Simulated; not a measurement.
# InS, PBEsol: a self-consistent calculation at fixed positions

Program: an electronic-structure code (development build), plane waves with its own PAW datasets. The cell is a known structure type with other elements put in, then strained and with its atoms displaced. It was generated, and needn't be a real material.

## Input

Lengths are in Å, energies in eV and positions fractional. Keys for the starting density, mixing and convergence are left out.

```yaml
crystal:
  lattice:
    - [-0.006825, 2.664602, 2.659295]
    - [2.684342, -0.018854, 2.671323]
    - [2.677939, 2.670228, -0.01245]
  atoms:
    - { symbol: In, position: [0.95127, 0.007323, 0.005946] }
    - { symbol: S, position: [0.521541, 0.536078, 0.438727] }
kpoints:
  mp_grid: { grid: [6, 6, 6], shift: [0.5, 0.5, 0.5] }
magnetization:
  spin_polarized: false
scf:
  occupations: { method: cold, width: 0.2057 }
  lower_state_search: "off"
hamiltonian:
  pseudopotentials: { kind: paw }
  xc: pbesol
basis:
  ecutwfc: 420
```

## Result

- Free energy: -6410.8500 eV per cell, -3205.4250 eV per atom (its zero depends on the PAW datasets)
- Energy extrapolated to zero smearing: -6410.8505 eV per cell
- Valence electrons: 19
- k-points at the start of the run: 108
- Spin: not polarised

Electrons near each atom are the smooth valence density's integral over a sphere (radii in Å: In 1.40, S 1.32). The spheres may overlap, only waves up to 11 Å⁻¹ are summed, and the values aren't ionic charges.

| Atom | Electrons |
|---|---|
| In 1 | 11.59 |
| S 2 | 5.44 |

Long-wave Fourier components of the smooth valence density, as its integral over the cell times exp(-iG·r), in electrons:

| h k l | d, Å | Re | Im |
|---|---|---|---|
| 0 1 0 | 3.106 | 5.05 | 0.26 |
| 0 0 1 | 3.096 | 5.18 | -1.31 |
| 1 0 0 | 3.088 | 4.65 | 2.69 |
| 1 1 1 | 3.077 | 4.78 | 1.63 |
| 0 1 1 | 2.684 | 8.89 | -0.21 |
| 1 0 1 | 2.677 | 8.60 | 2.33 |
| 1 1 0 | 2.671 | 8.51 | 0.95 |
| 1 -1 0 | 1.900 | 4.71 | 1.57 |
| 0 1 -1 | 1.900 | 4.86 | -0.37 |
| 1 0 -1 | 1.894 | 4.60 | 1.19 |
| 1 2 1 | 1.893 | 4.86 | 0.65 |
| 1 1 2 | 1.891 | 4.81 | 1.03 |
| 2 1 1 | 1.882 | 4.28 | 2.12 |
| 0 2 1 | 1.621 | 3.18 | -0.39 |

This state isn't known to be the ground state.
